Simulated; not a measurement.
# Pb4F4Br4, a composed functional: a self-consistent calculation at fixed positions

Program: an electronic-structure code (development build), plane waves with its own PAW datasets. The cell is a crystal's, with a point defect. It was generated, and needn't be a real material.

## Input

Lengths are in Å, energies in eV and positions fractional. Keys for the starting density, mixing and convergence are left out.

```yaml
crystal:
  lattice:
    - [8.028198, 0.003461, 0.071142]
    - [0.001731, 4.215882, 0.044031]
    - [0.064589, 0.079951, 8.019667]
  atoms:
    - { symbol: Pb, position: [0.99788, 0.446178, 0.170341] }
    - { symbol: Pb, position: [0.522746, 0.490904, 0.144927] }
    - { symbol: F, position: [0.211096, 0.10207, 0.817305] }
    - { symbol: Pb, position: [0.729318, 0.041464, 0.801436] }
    - { symbol: Br, position: [0.969102, 0.52125, 0.676208] }
    - { symbol: Br, position: [0.481906, 0.474621, 0.635926] }
    - { symbol: Br, position: [0.255924, 0.984267, 0.347187] }
    - { symbol: Br, position: [0.769607, 0.982383, 0.339465] }
    - { symbol: F, position: [0.243034, 0.48153, 0.96629] }
    - { symbol: F, position: [0.739268, 0.530062, 0.995359] }
    - { symbol: Pb, position: [0.96954, 0.947616, 0.017573] }
    - { symbol: F, position: [0.515505, 0.969345, 0.007559] }
kpoints:
  mp_grid: { grid: [3, 4, 3], shift: [0.0, 0.0, 0.0] }
magnetization:
  spin_polarized: false
scf:
  occupations: { method: methfessel_paxton, width: 0.0445 }
  lower_state_search: "off"
hamiltonian:
  pseudopotentials: { kind: paw }
  xc: { exchange: { pbe: 0.3, rpw86: 0.7 }, correlation: vwn5 }
basis:
  ecutwfc: 420
```

## Result

- Free energy: -62929.1678 eV per cell, -5244.0973 eV per atom (its zero depends on the PAW datasets)
- Energy extrapolated to zero smearing: -62929.1683 eV per cell
- Valence electrons: 112
- k-points at the start of the run: 19
- Spin: not polarised

Electrons near each atom are the smooth valence density's integral over a sphere (radii in Å: Pb 1.40, F 0.96, Br 1.40). The spheres may overlap, only waves up to 11 Å⁻¹ are summed, and the values aren't ionic charges.

| Atom | Electrons |
|---|---|
| Pb 1 | 12.25 |
| Pb 2 | 11.89 |
| F 3 | 6.56 |
| Pb 4 | 11.94 |
| Br 5 | 6.04 |
| Br 6 | 5.94 |
| Br 7 | 5.99 |
| Br 8 | 6.11 |
| F 9 | 6.60 |
| F 10 | 6.80 |
| Pb 11 | 12.37 |
| F 12 | 6.73 |

Long-wave Fourier components of the smooth valence density, as the integral over the cell of the density times exp(-iG·r), in electrons:

| h k l | d, Å | Re | Im |
|---|---|---|---|
| 1 0 0 | 8.027 | 5.89 | 10.9 |
| 0 0 1 | 8.018 | 39.2 | -2.70 |
| 1 0 1 | 5.721 | 1.87 | 3.37 |
| 1 0 -1 | 5.625 | 6.05 | 6.42 |
| 0 1 0 | 4.215 | -1.27 | -4.38 |
| 2 0 0 | 4.014 | 6.10 | -2.65 |
| 0 0 2 | 4.009 | 1.40 | -6.39 |
| 0 1 1 | 3.763 | 1.52 | 11.6 |
| 1 1 0 | 3.733 | -0.35 | 4.12 |
| 1 -1 0 | 3.731 | 7.24 | 4.57 |
| 0 1 -1 | 3.700 | -5.67 | -11.0 |
| 2 0 1 | 3.614 | 9.24 | -21.7 |
| 1 0 2 | 3.611 | 1.17 | -0.34 |
| 2 0 -1 | 3.565 | 4.27 | 13.5 |

This state isn't known to be the ground state.
